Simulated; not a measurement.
# La4As6, revPBE: a self-consistent calculation at fixed positions

Program: an electronic-structure code (development build), plane waves with its own PAW datasets. The cell is a slab in vacuum. It was generated, and needn't be a real material.

## Input

Lengths are in Å, energies in eV and positions fractional. Keys for the starting density, mixing and convergence are left out.

```yaml
crystal:
  lattice:
    - [5.52443, 0.0, 0.0]
    - [2.66559, 5.659299, 0.0]
    - [0.0, 0.0, 24.20044119]
  atoms:
    - { symbol: La, position: [0.136629, 0.667739, 0.4182084] }
    - { symbol: La, position: [0.362934, 0.308339, 0.5866972] }
    - { symbol: La, position: [0.81526, 0.362638, 0.35123327] }
    - { symbol: La, position: [0.629211, 0.735162, 0.51824889] }
    - { symbol: As, position: [0.657507, 0.189358, 0.47216211] }
    - { symbol: As, position: [0.848479, 0.84235, 0.6425476] }
    - { symbol: As, position: [0.348763, 0.78336, 0.64876673] }
    - { symbol: As, position: [0.124368, 0.208466, 0.48364715] }
    - { symbol: As, position: [0.003139, 0.949156, 0.54685301] }
    - { symbol: As, position: [0.53414, 0.958462, 0.39230629] }
kpoints:
  mp_grid: { grid: [4, 3, 1], shift: [0.5, 0.5, 0.0] }
magnetization:
  spin_polarized: false
scf:
  occupations: { method: fermi_dirac }
  lower_state_search: "off"
hamiltonian:
  pseudopotentials: { kind: paw }
  xc: revpbe
efield:
  axis: 3
  dipole_correction: true
  amplitude: -0.248
basis:
  ecutwfc: 420
```

## Result

- Free energy: -54193.3150 eV per cell, -5419.3315 eV per atom (its zero depends on the PAW datasets)
- Energy extrapolated to zero smearing: -54193.1663 eV per cell
- Valence electrons: 134
- k-points at the start of the run: 6
- Spin: not polarised

Electrons near each atom are the smooth valence density's integral over a sphere (radii in Å: La 1.40, As 1.40). The spheres may overlap, only waves up to 11 Å⁻¹ are summed, and the values aren't ionic charges.

| Atom | Electrons |
|---|---|
| La 1 | 8.21 |
| La 2 | 8.17 |
| La 3 | 8.15 |
| La 4 | 8.26 |
| As 5 | 14.11 |
| As 6 | 13.87 |
| As 7 | 13.79 |
| As 8 | 14.10 |
| As 9 | 14.09 |
| As 10 | 13.89 |

Long-wave Fourier components of the smooth valence density, as its integral over the cell times exp(-iG·r), in electrons:

| h k l | d, Å | Re | Im |
|---|---|---|---|
| 0 0 1 | 24.200 | -109 | 7.44 |
| 0 0 2 | 12.100 | 52.7 | -6.85 |
| 0 0 3 | 8.067 | -2.01 | -2.48 |
| 0 0 4 | 6.050 | -15.8 | 12.9 |
| 0 1 0 | 5.659 | 31.1 | 8.22 |
| 0 1 1 | 5.511 | -46.5 | 6.12 |
| 0 1 -1 | 5.511 | -6.81 | -7.14 |
| 0 1 2 | 5.126 | 39.3 | -23.5 |
| 0 1 -2 | 5.126 | -7.88 | -9.52 |
| 1 0 0 | 4.998 | 0.01 | 4.98 |
| 1 1 0 | 4.931 | 1.51 | 6.35 |
| 1 0 1 | 4.894 | 5.98 | 0.68 |
| 1 0 -1 | 4.894 | -9.10 | -7.58 |
| 0 0 5 | 4.840 | 2.20 | -15.1 |

This state isn't known to be the ground state.
